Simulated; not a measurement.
# Mg2Dy2, PBE: a self-consistent calculation at fixed positions

Program: an electronic-structure code (development build), plane waves with its own PAW datasets. The cell matches entry 1524929 of the Crystallography Open Database, at 1.011 times its volume per atom.

## Input

Lengths are in Å, energies in eV and positions fractional. Keys for the starting density, mixing and convergence are left out.

```yaml
crystal:
  lattice:
    - [3.80017577, 0.0, 0.0]
    - [0.0, 7.60035154, 0.0]
    - [0.0, 0.0, 3.80017577]
  atoms:
    - { symbol: Mg, position: [0.5, 0.25, 0.5] }
    - { symbol: Mg, position: [0.5, 0.75, 0.5] }
    - { symbol: Dy, position: [0.0, 0.0, 0.0] }
    - { symbol: Dy, position: [0.0, 0.5, 0.0] }
kpoints:
  mp_grid: { grid: [5, 3, 5], shift: [0.0, 0.5, 0.0] }
magnetization:
  spin_polarized: true
scf:
  occupations: { method: fermi_dirac }
hamiltonian:
  pseudopotentials: { kind: paw }
  xc: pbe
basis:
  ecutwfc: 420
```

## Result

- Free energy: -25058.8402 eV per cell, -6264.7101 eV per atom (its zero depends on the PAW datasets)
- Energy extrapolated to zero smearing: -25058.6596 eV per cell
- Valence electrons: 60
- k-points at the start of the run: 38 (the crystal's symmetry wasn't imposed)
- Spin: collinear
- Total spin moment of the cell: about 9.8 μB

Electrons near each atom are the smooth valence density's integral over a sphere (radii in Å: Mg 1.40, Dy 1.40). The spheres may overlap, only waves up to 11 Å⁻¹ are summed, and the values aren't ionic charges. The spin moments are the program's own, from other spheres that don't overlap.

| Atom | Electrons | Spin moment, μB |
|---|---|---|
| Mg 1 | 8.97 | 0.03 |
| Mg 2 | 8.97 | 0.03 |
| Dy 3 | 17.79 | 4.70 |
| Dy 4 | 17.79 | 4.70 |

Long-wave Fourier components of the smooth valence density, as its integral over the cell times exp(-iG·r), in electrons:

| h k l | d, Å | Re | Im |
|---|---|---|---|
| 0 0 1 | 3.800 | 13.3 | 0.00 |
| 0 2 0 | 3.800 | 13.3 | 0.00 |
| 1 0 0 | 3.800 | 13.3 | 0.00 |
| 0 2 1 | 2.687 | 36.6 | 0.00 |
| 0 2 -1 | 2.687 | 36.6 | 0.00 |
| 1 0 1 | 2.687 | 36.6 | 0.00 |
| 1 0 -1 | 2.687 | 36.6 | 0.00 |
| 1 2 0 | 2.687 | 36.6 | 0.00 |
| 1 -2 0 | 2.687 | 36.6 | 0.00 |
| 1 2 1 | 2.194 | 7.32 | 0.00 |
| 1 2 -1 | 2.194 | 7.31 | 0.00 |
| 1 -2 1 | 2.194 | 7.31 | 0.00 |
| 1 -2 -1 | 2.194 | 7.31 | 0.00 |
| 0 0 2 | 1.900 | 27.4 | 0.00 |

This state isn't known to be the ground state. An open f shell has many self-consistent states, and a run often ends in a higher one.
